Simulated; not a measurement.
# Br10F4Ag2, PBE: a self-consistent calculation at fixed positions

Program: an electronic-structure code (development build), plane waves with its own PAW datasets. The cell is a known structure type with other elements put in, at an estimated volume. It was generated, and needn't be a real material.

## Input

Lengths are in Å, energies in eV and positions fractional. Keys for the starting density, mixing and convergence are left out.

```yaml
crystal:
  lattice:
    - [0.0, 6.567743, 0.0]
    - [7.774111, -3.283872, 0.0]
    - [0.771004, 0.0, -7.392729]
  atoms:
    - { symbol: Br, position: [0.47157, 0.1752, 0.5796] }
    - { symbol: Br, position: [0.29637, 0.8248, 0.9204] }
    - { symbol: Br, position: [0.52843, 0.8248, 0.4204] }
    - { symbol: Br, position: [0.70363, 0.1752, 0.0796] }
    - { symbol: F, position: [0.33551, 0.20716, 0.93609] }
    - { symbol: F, position: [0.12835, 0.79284, 0.56391] }
    - { symbol: F, position: [0.66449, 0.79284, 0.06391] }
    - { symbol: F, position: [0.87165, 0.20716, 0.43609] }
    - { symbol: Ag, position: [0.5, 0.5, 0.5] }
    - { symbol: Ag, position: [0.0, 0.5, 0.0] }
    - { symbol: Br, position: [0.13548, 0.4411, 0.68109] }
    - { symbol: Br, position: [0.69438, 0.5589, 0.81891] }
    - { symbol: Br, position: [0.86452, 0.5589, 0.31891] }
    - { symbol: Br, position: [0.30562, 0.4411, 0.18109] }
    - { symbol: Br, position: [0.075, 0.0, 0.25] }
    - { symbol: Br, position: [0.925, 0.0, 0.75] }
kpoints:
  mp_grid: { grid: [3, 3, 3], shift: [0.0, 0.0, 0.5] }
magnetization:
  spin_polarized: false
scf:
  occupations: { method: methfessel_paxton, width: 0.0483 }
  lower_state_search: "off"
hamiltonian:
  pseudopotentials: { kind: paw }
  xc: pbe
basis:
  ecutwfc: 420
```

## Result

- Free energy: -46231.9385 eV per cell, -2889.4962 eV per atom (its zero depends on the PAW datasets)
- Energy extrapolated to zero smearing: -46231.9373 eV per cell
- Valence electrons: 136
- k-points at the start of the run: 10
- Spin: not polarised

Electrons near each atom are the smooth valence density's integral over a sphere (radii in Å: Br 1.40, F 0.96, Ag 1.40). The spheres may overlap, only waves up to 11 Å⁻¹ are summed, and the values aren't ionic charges.

| Atom | Electrons |
|---|---|
| Br 1 | 5.75 |
| Br 2 | 5.75 |
| Br 3 | 5.75 |
| Br 4 | 5.75 |
| F 5 | 6.48 |
| F 6 | 6.48 |
| F 7 | 6.48 |
| F 8 | 6.48 |
| Ag 9 | 17.97 |
| Ag 10 | 17.97 |
| Br 11 | 5.89 |
| Br 12 | 5.89 |
| Br 13 | 5.89 |
| Br 14 | 5.89 |
| Br 15 | 5.61 |
| Br 16 | 5.61 |

Long-wave Fourier components of the smooth valence density, as its integral over the cell times exp(-iG·r), in electrons:

| h k l | d, Å | Re | Im |
|---|---|---|---|
| 0 1 0 | 7.732 | -27.5 | 0.00 |
| 1 0 0 | 6.045 | 1.73 | 0.00 |
| 1 -1 0 | 6.045 | 1.73 | 0.00 |
| 1 0 1 | 4.776 | 26.3 | 0.00 |
| 1 -1 -1 | 4.776 | -26.3 | 0.00 |
| 1 0 -1 | 4.589 | 11.6 | 0.00 |
| 1 -1 1 | 4.589 | -11.6 | 0.00 |
| 1 1 0 | 4.055 | -0.17 | 0.00 |
| 1 -2 0 | 4.055 | -0.17 | 0.00 |
| 0 2 0 | 3.866 | 18.4 | 0.00 |
| 0 0 2 | 3.696 | 35.8 | 0.00 |
| 1 1 1 | 3.684 | -40.6 | 0.00 |
| 1 -2 -1 | 3.684 | 40.6 | 0.00 |
| 0 1 2 | 3.478 | -16.1 | 0.00 |

This state isn't known to be the ground state.
